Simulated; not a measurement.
# Mg4Sb4Eu2, PBE: a self-consistent calculation at fixed positions

Program: an electronic-structure code (development build), plane waves with its own PAW datasets. The cell is strained, with displaced atoms. It was generated, and needn't be a real material.

## Input

Lengths are in Å, energies in eV and positions fractional. Keys for the starting density, mixing and convergence are left out.

```yaml
crystal:
  lattice:
    - [7.082333, 4.085203, 0.141698]
    - [-2.257365, 3.906087, -0.158811]
    - [0.247193, -0.158971, 8.120599]
  atoms:
    - { symbol: Mg, position: [0.198089, 0.531717, 0.617288] }
    - { symbol: Mg, position: [0.697458, 0.946151, 0.649072] }
    - { symbol: Mg, position: [0.354995, 0.947729, 0.380269] }
    - { symbol: Mg, position: [0.818404, 0.469587, 0.351628] }
    - { symbol: Sb, position: [0.328049, 0.022034, 0.736291] }
    - { symbol: Sb, position: [0.819035, 0.439544, 0.752752] }
    - { symbol: Sb, position: [0.155661, 0.557941, 0.279967] }
    - { symbol: Sb, position: [0.645599, 0.981471, 0.261419] }
    - { symbol: Eu, position: [0.038659, 0.037148, 0.970188] }
    - { symbol: Eu, position: [0.469879, 0.490535, 0.978603] }
kpoints:
  mp_grid: { grid: [3, 4, 3], shift: [0.0, 0.5, 0.5] }
magnetization:
  spin_polarized: false
scf:
  occupations: { method: fermi_dirac }
  lower_state_search: "off"
hamiltonian:
  pseudopotentials: { kind: paw }
  xc: pbe
basis:
  ecutwfc: 420
```

## Result

- Free energy: -51157.4925 eV per cell, -5115.7493 eV per atom (its zero depends on the PAW datasets)
- Energy extrapolated to zero smearing: -51156.5511 eV per cell
- Valence electrons: 134
- k-points at the start of the run: 18
- Spin: not polarised

Electrons near each atom are the smooth valence density's integral over a sphere (radii in Å: Mg 1.40, Sb 1.40, Eu 1.40). The spheres may overlap, only waves up to 11 Å⁻¹ are summed, and the values aren't ionic charges.

| Atom | Electrons |
|---|---|
| Mg 1 | 9.00 |
| Mg 2 | 8.98 |
| Mg 3 | 9.12 |
| Mg 4 | 8.90 |
| Sb 5 | 13.37 |
| Sb 6 | 13.28 |
| Sb 7 | 13.27 |
| Sb 8 | 13.28 |
| Eu 9 | 14.71 |
| Eu 10 | 14.70 |

Long-wave Fourier components of the smooth valence density, as its integral over the cell times exp(-iG·r), in electrons:

| h k l | d, Å | Re | Im |
|---|---|---|---|
| 1 0 0 | 8.173 | -3.46 | -5.66 |
| 0 0 1 | 8.103 | 0.99 | 5.02 |
| 1 0 1 | 5.854 | 1.76 | -0.79 |
| 1 0 -1 | 5.659 | 0.04 | -3.14 |
| 0 1 0 | 4.504 | 0.50 | 1.33 |
| 2 0 0 | 4.086 | -18.4 | -0.55 |
| 0 1 -1 | 4.054 | -8.70 | -10.2 |
| 0 0 2 | 4.051 | -23.9 | 11.9 |
| 1 1 0 | 3.946 | -5.38 | -4.90 |
| 1 -1 0 | 3.943 | -17.7 | 3.24 |
| 0 1 1 | 3.829 | 8.53 | -5.43 |
| 2 0 1 | 3.699 | 14.9 | -8.19 |
| 1 0 2 | 3.680 | 1.36 | -8.82 |
| 1 -1 1 | 3.655 | 47.3 | 9.21 |

This state isn't known to be the ground state.
